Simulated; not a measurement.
# MoF6IrSr2, PBE: a self-consistent calculation at fixed positions

Program: an electronic-structure code (development build), plane waves with its own PAW datasets. The cell is a known structure type with other elements put in, then strained and with its atoms displaced. It was generated, and needn't be a real material.

## Input

Lengths are in Å, energies in eV and positions fractional. Keys for the starting density, mixing and convergence are left out.

```yaml
crystal:
  lattice:
    - [-0.017235, 4.048817, 4.004084]
    - [4.040305, 0.059354, 3.927494]
    - [4.092847, 4.024769, 0.006813]
  atoms:
    - { symbol: Mo, position: [0.998514, 0.00325, 0.991207] }
    - { symbol: F, position: [0.766373, 0.261354, 0.236378] }
    - { symbol: F, position: [0.265321, 0.778265, 0.247322] }
    - { symbol: F, position: [0.22123, 0.7393, 0.788304] }
    - { symbol: F, position: [0.752592, 0.256543, 0.743467] }
    - { symbol: F, position: [0.238494, 0.248565, 0.764482] }
    - { symbol: F, position: [0.745804, 0.746913, 0.235443] }
    - { symbol: Ir, position: [0.471761, 0.524283, 0.509448] }
    - { symbol: Sr, position: [0.240579, 0.232879, 0.250722] }
    - { symbol: Sr, position: [0.755229, 0.746019, 0.754695] }
kpoints:
  mp_grid: { grid: [4, 4, 4], shift: [0.5, 0.5, 0.0] }
magnetization:
  spin_polarized: false
scf:
  occupations: { method: fermi_dirac }
  lower_state_search: "off"
hamiltonian:
  pseudopotentials: { kind: paw }
  xc: pbe
basis:
  ecutwfc: 420
```

## Result

- Free energy: -28823.9678 eV per cell, -2882.3968 eV per atom (its zero depends on the PAW datasets)
- Energy extrapolated to zero smearing: -28823.7915 eV per cell
- Valence electrons: 93
- k-points at the start of the run: 32
- Spin: not polarised

Electrons near each atom are the smooth valence density's integral over a sphere (radii in Å: Mo 1.40, F 0.96, Ir 1.40, Sr 1.40). The spheres may overlap, only waves up to 11 Å⁻¹ are summed, and the values aren't ionic charges.

| Atom | Electrons |
|---|---|
| Mo 1 | 13.66 |
| F 2 | 6.77 |
| F 3 | 6.85 |
| F 4 | 6.86 |
| F 5 | 6.80 |
| F 6 | 6.84 |
| F 7 | 6.82 |
| Ir 8 | 16.67 |
| Sr 9 | 8.07 |
| Sr 10 | 8.05 |

Long-wave Fourier components of the smooth valence density, as its integral over the cell times exp(-iG·r), in electrons:

| h k l | d, Å | Re | Im |
|---|---|---|---|
| 1 0 0 | 4.681 | -0.26 | -2.15 |
| 1 1 1 | 4.654 | -7.04 | 1.02 |
| 0 0 1 | 4.642 | 0.51 | 1.16 |
| 0 1 0 | 4.562 | -2.03 | 1.74 |
| 0 1 1 | 4.075 | 22.1 | -2.76 |
| 1 0 1 | 4.006 | 22.3 | 2.61 |
| 1 1 0 | 3.961 | 21.9 | -3.07 |
| 1 1 2 | 2.870 | 15.2 | 3.28 |
| 1 0 -1 | 2.865 | 15.5 | -0.40 |
| 2 1 1 | 2.847 | 15.2 | 3.22 |
| 1 -1 0 | 2.844 | 14.5 | 2.20 |
| 1 2 1 | 2.816 | 14.1 | -3.34 |
| 0 1 -1 | 2.788 | 14.4 | 1.34 |
| 0 1 2 | 2.460 | -3.50 | 3.21 |

This state isn't known to be the ground state.
